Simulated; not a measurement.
# Ti4C2S2, r2SCAN +U: a self-consistent calculation at fixed positions

Program: an electronic-structure code (development build), plane waves with its own PAW datasets. The cell is strained, with displaced atoms. It was generated, and needn't be a real material.

## Input

Lengths are in Å, energies in eV and positions fractional. Keys for the starting density, mixing and convergence are left out.

```yaml
crystal:
  lattice:
    - [1.58678, 2.712828, -0.046918]
    - [-1.650766, 2.74977, -0.038719]
    - [-0.028607, -0.17251, 11.224493]
  atoms:
    - { symbol: Ti, position: [0.336056, 0.279749, 0.10778] }
    - { symbol: Ti, position: [0.647194, 0.663958, 0.596846] }
    - { symbol: Ti, position: [0.345407, 0.335251, 0.399738] }
    - { symbol: Ti, position: [0.62752, 0.672995, 0.900296] }
    - { symbol: C, position: [0.054457, 0.999676, 0.004544] }
    - { symbol: C, position: [0.95919, 0.050414, 0.499588] }
    - { symbol: S, position: [0.644748, 0.617895, 0.264921] }
    - { symbol: S, position: [0.32879, 0.336147, 0.747702] }
kpoints:
  mp_grid: { grid: [6, 6, 2], shift: [0.5, 0.0, 0.5] }
magnetization:
  spin_polarized: true
scf:
  occupations: { method: gaussian, width: 0.0856 }
hamiltonian:
  pseudopotentials: { kind: paw }
  xc: r2scan
  hubbard:
    projectors: all-electron-ortho-atomic
    sites: [{ species: Ti, l: d, u_eff: 6.73 }]
basis:
  ecutwfc: 500
```

## Result

- Free energy: -12319.4825 eV per cell, -1539.9353 eV per atom (its zero depends on the PAW datasets)
- Energy extrapolated to zero smearing: -12319.4825 eV per cell
- Valence electrons: 68
- k-points at the start of the run: 36
- Spin: collinear
- Total spin moment of the cell: about 4.0 μB

Electrons near each atom are the smooth valence density's integral over a sphere (radii in Å: Ti 1.40, C 1.06, S 1.32). The spheres may overlap, only waves up to 11 Å⁻¹ are summed, and the values aren't ionic charges. The spin moments are the program's own, from other spheres that don't overlap.

| Atom | Electrons | Spin moment, μB |
|---|---|---|
| Ti 1 | 11.28 | 0.73 |
| Ti 2 | 11.29 | 0.77 |
| Ti 3 | 11.50 | 0.69 |
| Ti 4 | 11.19 | 0.71 |
| C 5 | 4.17 | -0.10 |
| C 6 | 4.17 | -0.12 |
| S 7 | 5.88 | -0.02 |
| S 8 | 5.79 | -0.02 |

Long-wave Fourier components of the smooth valence density, as its integral over the cell times exp(-iG·r), in electrons:

| h k l | d, Å | Re | Im |
|---|---|---|---|
| 0 0 1 | 11.220 | -1.08 | -0.76 |
| 0 0 2 | 5.610 | 9.65 | 0.45 |
| 0 0 3 | 3.740 | -0.36 | 0.14 |
| 0 1 0 | 2.813 | -9.89 | -1.95 |
| 0 0 4 | 2.805 | -13.1 | -0.30 |
| 1 0 0 | 2.756 | -14.1 | -1.53 |
| 0 1 -1 | 2.736 | 13.3 | 0.79 |
| 1 1 0 | 2.730 | -9.24 | -3.33 |
| 0 1 1 | 2.721 | -8.36 | -0.41 |
| 1 0 -1 | 2.689 | 8.89 | -1.63 |
| 1 1 -1 | 2.672 | -10.7 | -3.05 |
| 1 0 1 | 2.664 | -8.91 | -2.41 |
| 1 1 1 | 2.634 | 7.91 | -0.72 |
| 0 1 -2 | 2.526 | 4.45 | 2.35 |

This state isn't known to be the ground state.
